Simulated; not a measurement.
# HF6Sr2, r2SCAN: a self-consistent calculation at fixed positions

Program: an electronic-structure code (development build), plane waves with its own PAW datasets. The cell is a known structure type with other elements put in, at an estimated volume. It was generated, and needn't be a real material.

## Input

Lengths are in Å, energies in eV and positions fractional. Keys for the starting density, mixing and convergence are left out.

```yaml
crystal:
  lattice:
    - [2.704192, 4.683798, 0.0]
    - [-2.704192, 4.683798, 0.0]
    - [0.0, 0.0, 5.031147]
  atoms:
    - { symbol: H, position: [0.0, 0.0, 0.0] }
    - { symbol: F, position: [0.329, 0.671, 0.259] }
    - { symbol: F, position: [0.0, 0.329, 0.259] }
    - { symbol: F, position: [0.671, 0.0, 0.259] }
    - { symbol: F, position: [0.0, 0.671, 0.741] }
    - { symbol: F, position: [0.671, 0.329, 0.741] }
    - { symbol: F, position: [0.329, 0.0, 0.741] }
    - { symbol: Sr, position: [0.3333, 0.3334, 0.5] }
    - { symbol: Sr, position: [0.6667, 0.6666, 0.5] }
kpoints:
  mp_grid: { grid: [4, 4, 4], shift: [0.0, 0.0, 0.5] }
magnetization:
  spin_polarized: false
scf:
  occupations: { method: gaussian, width: 0.1939 }
  lower_state_search: "off"
hamiltonian:
  pseudopotentials: { kind: paw }
  xc: r2scan
basis:
  ecutwfc: 500
```

## Result

- Free energy: -11986.0863 eV per cell, -1331.7874 eV per atom (its zero depends on the PAW datasets)
- Energy extrapolated to zero smearing: -11985.9926 eV per cell
- Valence electrons: 63
- k-points at the start of the run: 20
- Spin: not polarised

Electrons near each atom are the smooth valence density's integral over a sphere (radii in Å: H 0.66, F 0.96, Sr 1.40). The spheres may overlap, only waves up to 11 Å⁻¹ are summed, and the values aren't ionic charges.

| Atom | Electrons |
|---|---|
| H 1 | 0.18 |
| F 2 | 6.70 |
| F 3 | 6.70 |
| F 4 | 6.70 |
| F 5 | 6.70 |
| F 6 | 6.70 |
| F 7 | 6.70 |
| Sr 8 | 8.55 |
| Sr 9 | 8.55 |

Long-wave Fourier components of the smooth valence density, as its integral over the cell times exp(-iG·r), in electrons:

| h k l | d, Å | Re | Im |
|---|---|---|---|
| 0 0 1 | 5.031 | -16.0 | 0.00 |
| 1 0 0 | 4.684 | -5.73 | 0.00 |
| 1 1 0 | 4.684 | -5.73 | 0.00 |
| 0 1 0 | 4.684 | -5.74 | 0.00 |
| 1 0 1 | 3.428 | 5.70 | 0.00 |
| 1 0 -1 | 3.428 | 5.70 | 0.00 |
| 1 1 1 | 3.428 | 5.70 | 0.00 |
| 1 1 -1 | 3.428 | 5.70 | 0.00 |
| 0 1 1 | 3.428 | 5.71 | 0.00 |
| 0 1 -1 | 3.428 | 5.71 | 0.00 |
| 2 1 0 | 2.704 | -7.04 | 0.00 |
| 1 2 0 | 2.704 | -7.04 | 0.00 |
| 1 -1 0 | 2.704 | -7.04 | 0.00 |
| 0 0 2 | 2.516 | -21.6 | 0.00 |

This state isn't known to be the ground state.
